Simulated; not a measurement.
# K2F6NiNa, PBE: a self-consistent calculation at fixed positions

Program: an electronic-structure code (development build), plane waves with its own PAW datasets. The cell is a known structure type with other elements put in, at an estimated volume. It was generated, and needn't be a real material.

## Input

Lengths are in Å, energies in eV and positions fractional. Keys for the starting density, mixing and convergence are left out.

```yaml
crystal:
  lattice:
    - [0.0, 4.11909, 4.11909]
    - [4.11909, 0.0, 4.11909]
    - [4.11909, 4.11909, 0.0]
  atoms:
    - { symbol: K, position: [0.25, 0.25, 0.25] }
    - { symbol: K, position: [0.75, 0.75, 0.75] }
    - { symbol: F, position: [0.762, 0.238, 0.238] }
    - { symbol: F, position: [0.238, 0.762, 0.238] }
    - { symbol: F, position: [0.238, 0.762, 0.762] }
    - { symbol: F, position: [0.762, 0.238, 0.762] }
    - { symbol: F, position: [0.238, 0.238, 0.762] }
    - { symbol: F, position: [0.762, 0.762, 0.238] }
    - { symbol: Ni, position: [0.0, 0.0, 0.0], spin: 2.0 }
    - { symbol: Na, position: [0.5, 0.5, 0.5] }
kpoints:
  mp_grid: { grid: [4, 4, 4], shift: [0.0, 0.0, 0.0] }
magnetization:
  spin_polarized: true
scf:
  occupations: { method: fermi_dirac }
hamiltonian:
  pseudopotentials: { kind: paw }
  xc: pbe
basis:
  ecutwfc: 420
```

## Result

- Free energy: -15258.9791 eV per cell, -1525.8979 eV per atom (its zero depends on the PAW datasets)
- Energy extrapolated to zero smearing: -15258.9151 eV per cell
- Valence electrons: 87
- k-points at the start of the run: 8
- Spin: collinear
- Total spin moment of the cell: about 1.0 μB

Electrons near each atom are the smooth valence density's integral over a sphere (radii in Å: K 1.40, F 0.96, Ni 1.38, Na 1.40). The spheres may overlap, only waves up to 11 Å⁻¹ are summed, and the values aren't ionic charges. The spin moments are the program's own, from other spheres that don't overlap.

| Atom | Electrons | Spin moment, μB |
|---|---|---|
| K 1 | 7.83 | 0.00 |
| K 2 | 7.83 | 0.00 |
| F 3 | 6.68 | 0.02 |
| F 4 | 6.68 | 0.02 |
| F 5 | 6.68 | 0.02 |
| F 6 | 6.68 | 0.02 |
| F 7 | 6.68 | 0.02 |
| F 8 | 6.68 | 0.02 |
| Ni 9 | 17.89 | 0.85 |
| Na 10 | 8.72 | 0.00 |

Long-wave Fourier components of the smooth valence density, as its integral over the cell times exp(-iG·r), in electrons:

| h k l | d, Å | Re | Im |
|---|---|---|---|
| 0 0 1 | 4.756 | 10.8 | 0.00 |
| 0 1 0 | 4.756 | 10.8 | 0.00 |
| 1 0 0 | 4.756 | 10.8 | 0.00 |
| 1 1 1 | 4.756 | 10.8 | 0.00 |
| 0 1 1 | 4.119 | 22.3 | 0.00 |
| 1 0 1 | 4.119 | 22.3 | 0.00 |
| 1 1 0 | 4.119 | 22.3 | 0.00 |
| 0 1 -1 | 2.913 | 19.0 | 0.00 |
| 1 0 -1 | 2.913 | 19.0 | 0.00 |
| 1 1 2 | 2.913 | 19.0 | 0.00 |
| 1 2 1 | 2.913 | 19.0 | 0.00 |
| 1 -1 0 | 2.913 | 19.0 | 0.00 |
| 2 1 1 | 2.913 | 19.0 | 0.00 |
| 0 1 2 | 2.484 | 5.25 | 0.00 |

This state isn't known to be the ground state.
